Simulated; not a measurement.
# Ru4B4Lu4, r2SCAN with spin-orbit coupling: a self-consistent calculation at fixed positions

Program: an electronic-structure code (development build), plane waves with its own PAW datasets. The cell is a known structure type with other elements put in, at an estimated volume. It was generated, and needn't be a real material.

## Input

Lengths are in Å, energies in eV and positions fractional. Keys for the starting density, mixing and convergence are left out.

```yaml
crystal:
  lattice:
    - [6.333995, 0.0, 0.0]
    - [0.0, 3.926137, 0.0]
    - [0.0, 0.0, 6.734075]
  atoms:
    - { symbol: Ru, position: [0.158, 0.25, 0.562] }
    - { symbol: Ru, position: [0.342, 0.75, 0.062] }
    - { symbol: Ru, position: [0.658, 0.25, 0.938] }
    - { symbol: Ru, position: [0.842, 0.75, 0.438] }
    - { symbol: B, position: [0.794, 0.25, 0.612] }
    - { symbol: B, position: [0.706, 0.75, 0.112] }
    - { symbol: B, position: [0.294, 0.25, 0.888] }
    - { symbol: B, position: [0.206, 0.75, 0.388] }
    - { symbol: Lu, position: [0.495, 0.25, 0.309] }
    - { symbol: Lu, position: [0.005, 0.75, 0.809] }
    - { symbol: Lu, position: [0.995, 0.25, 0.191] }
    - { symbol: Lu, position: [0.505, 0.75, 0.691] }
kpoints:
  mp_grid: { grid: [3, 5, 3], shift: [0.0, 0.5, 0.0] }
magnetization:
  noncollinear: true
  spin_orbit: true
scf:
  occupations: { method: cold, width: 0.068 }
hamiltonian:
  pseudopotentials: { kind: paw_fr }
  xc: r2scan
basis:
  ecutwfc: 500
```

## Result

- Free energy: -83042.8858 eV per cell, -6920.2405 eV per atom (its zero depends on the PAW datasets)
- Energy extrapolated to zero smearing: -83042.8854 eV per cell
- Valence electrons: 176
- k-points at the start of the run: 12
- Spin: spinor wavefunctions, with every site's spin moment under 0.01 μB

Electrons near each atom are the smooth valence density's integral over a sphere (radii in Å: Ru 1.40, B 1.15, Lu 1.40). The spheres may overlap, only waves up to 11 Å⁻¹ are summed, and the values aren't ionic charges.

| Atom | Electrons |
|---|---|
| Ru 1 | 15.52 |
| Ru 2 | 15.52 |
| Ru 3 | 15.52 |
| Ru 4 | 15.52 |
| B 5 | 2.76 |
| B 6 | 2.76 |
| B 7 | 2.76 |
| B 8 | 2.76 |
| Lu 9 | 23.20 |
| Lu 10 | 23.20 |
| Lu 11 | 23.20 |
| Lu 12 | 23.20 |

Long-wave Fourier components of the smooth valence density, as its integral over the cell times exp(-iG·r), in electrons:

| h k l | d, Å | Re | Im |
|---|---|---|---|
| 1 0 1 | 4.614 | 2.53 | 0.00 |
| 1 0 -1 | 4.614 | 2.53 | 0.00 |
| 0 1 1 | 3.392 | -48.1 | 0.00 |
| 0 1 -1 | 3.392 | 48.1 | 0.00 |
| 0 0 2 | 3.367 | -22.7 | 0.00 |
| 2 0 0 | 3.167 | 49.2 | 0.00 |
| 1 1 1 | 2.990 | 26.8 | 0.00 |
| 1 1 -1 | 2.990 | 26.8 | 0.00 |
| 1 -1 1 | 2.990 | -26.8 | 0.00 |
| 1 -1 -1 | 2.990 | -26.8 | 0.00 |
| 1 0 2 | 2.973 | -16.0 | 0.00 |
| 1 0 -2 | 2.973 | 16.0 | 0.00 |
| 2 0 1 | 2.866 | 15.0 | 0.00 |
| 2 0 -1 | 2.866 | -15.0 | 0.00 |

This state isn't known to be the ground state.
